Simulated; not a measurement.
# Rb4As4Se4, a composed functional: a self-consistent calculation at fixed positions

Program: an electronic-structure code (development build), plane waves with its own PAW datasets. The cell is a known structure type with other elements put in, then strained and with its atoms displaced. It was generated, and needn't be a real material.

## Input

Lengths are in Å, energies in eV and positions fractional. Keys for the starting density, mixing and convergence are left out.

```yaml
crystal:
  lattice:
    - [6.953806, -0.031314, -0.114572]
    - [-0.031314, 6.825366, 0.047423]
    - [-0.114572, 0.047423, 6.847657]
  atoms:
    - { symbol: Rb, position: [0.98815, 0.00024, 0.999933] }
    - { symbol: Rb, position: [0.521283, 0.019312, 0.480075] }
    - { symbol: Rb, position: [0.485264, 0.492744, 0.019984] }
    - { symbol: Rb, position: [0.018861, 0.466562, 0.52079] }
    - { symbol: As, position: [0.606151, 0.581542, 0.645373] }
    - { symbol: As, position: [0.886423, 0.367384, 0.134283] }
    - { symbol: As, position: [0.122551, 0.904414, 0.418133] }
    - { symbol: As, position: [0.390817, 0.120925, 0.858718] }
    - { symbol: Se, position: [0.412031, 0.374282, 0.372327] }
    - { symbol: Se, position: [0.112397, 0.610616, 0.902947] }
    - { symbol: Se, position: [0.860806, 0.103499, 0.634985] }
    - { symbol: Se, position: [0.646668, 0.896862, 0.132773] }
kpoints:
  mp_grid: { grid: [3, 3, 3], shift: [0.0, 0.5, 0.0] }
magnetization:
  spin_polarized: false
scf:
  occupations: { method: fermi_dirac }
  lower_state_search: "off"
hamiltonian:
  pseudopotentials: { kind: paw }
  xc:
    exchange: { pbe: { weight: 1.0, kappa: 0.528, mu: 0.2382 } }
    correlation: pbe
basis:
  ecutwfc: 420
```

## Result

- Free energy: -54396.2491 eV per cell, -4533.0208 eV per atom (its zero depends on the PAW datasets)
- Energy extrapolated to zero smearing: -54396.0365 eV per cell
- Valence electrons: 160
- k-points at the start of the run: 14
- Spin: not polarised

Electrons near each atom are the smooth valence density's integral over a sphere (radii in Å: Rb 1.40, As 1.40, Se 1.40). The spheres may overlap, only waves up to 11 Å⁻¹ are summed, and the values aren't ionic charges.

| Atom | Electrons |
|---|---|
| Rb 1 | 7.73 |
| Rb 2 | 7.80 |
| Rb 3 | 7.73 |
| Rb 4 | 7.63 |
| As 5 | 13.65 |
| As 6 | 13.68 |
| As 7 | 13.65 |
| As 8 | 13.63 |
| Se 9 | 14.97 |
| Se 10 | 14.85 |
| Se 11 | 14.96 |
| Se 12 | 14.88 |

Long-wave Fourier components of the smooth valence density, as its integral over the cell times exp(-iG·r), in electrons:

| h k l | d, Å | Re | Im |
|---|---|---|---|
| 1 0 0 | 6.951 | -1.92 | 4.97 |
| 0 0 1 | 6.844 | -0.48 | 1.58 |
| 0 1 0 | 6.825 | 2.01 | -8.98 |
| 1 0 -1 | 4.960 | 1.54 | -1.26 |
| 1 -1 0 | 4.891 | 1.36 | 1.96 |
| 0 1 1 | 4.866 | -5.31 | 4.90 |
| 1 1 0 | 4.849 | 5.46 | 10.4 |
| 0 1 -1 | 4.800 | -2.75 | 5.28 |
| 1 0 1 | 4.798 | 5.75 | 3.67 |
| 1 -1 -1 | 4.043 | -18.4 | 6.75 |
| 1 1 -1 | 3.982 | -19.0 | 0.09 |
| 1 1 1 | 3.932 | -17.7 | 6.78 |
| 1 -1 1 | 3.919 | -11.8 | 4.88 |
| 2 0 0 | 3.475 | 27.8 | -1.72 |

This state isn't known to be the ground state.
